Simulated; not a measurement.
# PLa, r2SCAN: a self-consistent calculation at fixed positions

Program: an electronic-structure code (development build), plane waves with its own PAW datasets. The cell is a known structure type with other elements put in, at an estimated volume. It was generated, and needn't be a real material.

## Input

Lengths are in Å, energies in eV and positions fractional. Keys for the starting density, mixing and convergence are left out.

```yaml
crystal:
  lattice:
    - [0.0, 2.957818, 2.957818]
    - [2.957818, 0.0, 2.957818]
    - [2.957818, 2.957818, 0.0]
  atoms:
    - { symbol: P, position: [0.5, 0.5, 0.5] }
    - { symbol: La, position: [0.0, 0.0, 0.0] }
kpoints:
  mp_grid: { grid: [5, 5, 5], shift: [0.0, 0.0, 0.0] }
magnetization:
  spin_polarized: false
scf:
  occupations: { method: fermi_dirac, width: 0.1105 }
  lower_state_search: "off"
hamiltonian:
  pseudopotentials: { kind: paw }
  xc: r2scan
basis:
  ecutwfc: 500
```

## Result

- Free energy: -7027.3897 eV per cell, -3513.6949 eV per atom (its zero depends on the PAW datasets)
- Energy extrapolated to zero smearing: -7027.3791 eV per cell
- Valence electrons: 16
- k-points at the start of the run: 10
- Spin: not polarised

Electrons near each atom are the smooth valence density's integral over a sphere (radii in Å: P 1.39, La 1.40). The spheres may overlap, only waves up to 11 Å⁻¹ are summed, and the values aren't ionic charges.

| Atom | Electrons |
|---|---|
| P 1 | 4.65 |
| La 2 | 8.21 |

Long-wave Fourier components of the smooth valence density, as its integral over the cell times exp(-iG·r), in electrons:

| h k l | d, Å | Re | Im |
|---|---|---|---|
| 0 0 1 | 3.415 | 2.46 | 0.00 |
| 0 1 0 | 3.415 | 2.46 | 0.00 |
| 1 0 0 | 3.415 | 2.46 | 0.00 |
| 1 1 1 | 3.415 | 2.46 | 0.00 |
| 0 1 1 | 2.958 | 5.72 | 0.00 |
| 1 0 1 | 2.958 | 5.72 | 0.00 |
| 1 1 0 | 2.958 | 5.72 | 0.00 |
| 0 1 -1 | 2.091 | 2.06 | 0.00 |
| 1 0 -1 | 2.091 | 2.06 | 0.00 |
| 1 1 2 | 2.091 | 2.06 | 0.00 |
| 1 -1 0 | 2.091 | 2.06 | 0.00 |
| 1 2 1 | 2.091 | 2.06 | 0.00 |
| 2 1 1 | 2.091 | 2.06 | 0.00 |
| 0 1 2 | 1.784 | 0.87 | 0.00 |

This state isn't known to be the ground state.
